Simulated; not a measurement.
# Se4Ga4, r2SCAN: a self-consistent calculation at fixed positions

Program: an electronic-structure code (development build), plane waves with its own PAW datasets. The cell is disordered. It was generated, and needn't be a real material.

## Input

Lengths are in Å, energies in eV and positions fractional. Keys for the starting density, mixing and convergence are left out.

```yaml
crystal:
  lattice:
    - [5.554858, 1.540512, 0.077711]
    - [-0.835734, 5.798882, 0.349098]
    - [-0.117617, -1.569418, 5.94515]
  atoms:
    - { symbol: Se, position: [0.967129, 0.210996, 0.519409] }
    - { symbol: Se, position: [0.698868, 0.442182, 0.90844] }
    - { symbol: Ga, position: [0.546296, 0.991013, 0.684954] }
    - { symbol: Ga, position: [0.568687, 0.533697, 0.377121] }
    - { symbol: Ga, position: [0.071349, 0.695714, 0.491774] }
    - { symbol: Ga, position: [0.133577, 0.121138, 0.968581] }
    - { symbol: Se, position: [0.208027, 0.622109, 0.020492] }
    - { symbol: Se, position: [0.744087, 0.924439, 0.133114] }
kpoints:
  mp_grid: { grid: [3, 3, 3], shift: [0.5, 0.5, 0.0] }
magnetization:
  spin_polarized: false
scf:
  occupations: { method: fermi_dirac }
  lower_state_search: "off"
hamiltonian:
  pseudopotentials: { kind: paw }
  xc: r2scan
basis:
  ecutwfc: 500
```

## Result

- Free energy: -37071.8648 eV per cell, -4633.9831 eV per atom (its zero depends on the PAW datasets)
- Energy extrapolated to zero smearing: -37071.8114 eV per cell
- Valence electrons: 116
- k-points at the start of the run: 14
- Spin: not polarised

Electrons near each atom are the smooth valence density's integral over a sphere (radii in Å: Se 1.40, Ga 1.40). The spheres may overlap, only waves up to 11 Å⁻¹ are summed, and the values aren't ionic charges.

| Atom | Electrons |
|---|---|
| Se 1 | 14.82 |
| Se 2 | 14.77 |
| Ga 3 | 11.58 |
| Ga 4 | 11.62 |
| Ga 5 | 11.59 |
| Ga 6 | 11.59 |
| Se 7 | 14.77 |
| Se 8 | 14.76 |

Long-wave Fourier components of the smooth valence density, as the integral over the cell of the density times exp(-iG·r), in electrons:

| h k l | d, Å | Re | Im |
|---|---|---|---|
| 0 0 1 | 6.028 | 8.53 | 1.28 |
| 0 1 0 | 5.721 | -2.74 | 3.50 |
| 1 0 0 | 5.711 | 9.15 | 11.4 |
| 0 1 -1 | 4.595 | -13.6 | -2.15 |
| 1 1 0 | 4.299 | 12.8 | -3.02 |
| 1 0 -1 | 4.254 | -7.36 | -1.08 |
| 1 0 1 | 4.045 | -2.09 | -5.90 |
| 1 1 -1 | 3.835 | -12.3 | 10.7 |
| 1 -1 0 | 3.826 | -2.22 | 11.0 |
| 0 1 1 | 3.813 | 11.5 | 7.19 |
| 1 -1 1 | 3.370 | 14.4 | -17.2 |
| 1 1 1 | 3.240 | 10.8 | -1.73 |
| 1 -1 -1 | 3.107 | -3.12 | 12.4 |
| 0 0 2 | 3.014 | 35.9 | 0.51 |

This state isn't known to be the ground state.
